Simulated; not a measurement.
# MgPd3, r2SCAN: a self-consistent calculation at fixed positions

Program: an electronic-structure code (development build), plane waves with its own PAW datasets. The cell is a known structure type with other elements put in, at an estimated volume. It was generated, and needn't be a real material.

## Input

Lengths are in Å, energies in eV and positions fractional. Keys for the starting density, mixing and convergence are left out.

```yaml
crystal:
  lattice:
    - [3.800069, 0.0, 0.0]
    - [0.0, 3.800069, 0.0]
    - [0.0, 0.0, 3.800069]
  atoms:
    - { symbol: Mg, position: [0.0, 0.0, 0.0] }
    - { symbol: Pd, position: [0.0, 0.5, 0.5] }
    - { symbol: Pd, position: [0.5, 0.0, 0.5] }
    - { symbol: Pd, position: [0.5, 0.5, 0.0] }
kpoints:
  mp_grid: { grid: [5, 5, 5], shift: [0.0, 0.0, 0.0] }
magnetization:
  spin_polarized: false
scf:
  occupations: { method: fermi_dirac }
  lower_state_search: "off"
hamiltonian:
  pseudopotentials: { kind: paw }
  xc: r2scan
basis:
  ecutwfc: 500
```

## Result

- Free energy: -22885.2653 eV per cell, -5721.3163 eV per atom (its zero depends on the PAW datasets)
- Energy extrapolated to zero smearing: -22885.2191 eV per cell
- Valence electrons: 64
- k-points at the start of the run: 10
- Spin: not polarised

Electrons near each atom are the smooth valence density's integral over a sphere (radii in Å: Mg 1.40, Pd 1.40). The spheres may overlap, only waves up to 11 Å⁻¹ are summed, and the values aren't ionic charges.

| Atom | Electrons |
|---|---|
| Mg 1 | 9.41 |
| Pd 2 | 17.59 |
| Pd 3 | 17.59 |
| Pd 4 | 17.59 |

Long-wave Fourier components of the smooth valence density, as its integral over the cell times exp(-iG·r), in electrons:

| h k l | d, Å | Re | Im |
|---|---|---|---|
| 0 0 1 | 3.800 | -5.78 | 0.00 |
| 0 1 0 | 3.800 | -5.78 | 0.00 |
| 1 0 0 | 3.800 | -5.78 | 0.00 |
| 0 1 1 | 2.687 | -3.88 | 0.00 |
| 0 1 -1 | 2.687 | -3.88 | 0.00 |
| 1 0 1 | 2.687 | -3.88 | 0.00 |
| 1 0 -1 | 2.687 | -3.88 | 0.00 |
| 1 1 0 | 2.687 | -3.88 | 0.00 |
| 1 -1 0 | 2.687 | -3.88 | 0.00 |
| 1 1 1 | 2.194 | 31.3 | 0.00 |
| 1 1 -1 | 2.194 | 31.3 | 0.00 |
| 1 -1 1 | 2.194 | 31.3 | 0.00 |
| 1 -1 -1 | 2.194 | 31.3 | 0.00 |
| 0 0 2 | 1.900 | 26.0 | 0.00 |

This state isn't known to be the ground state.
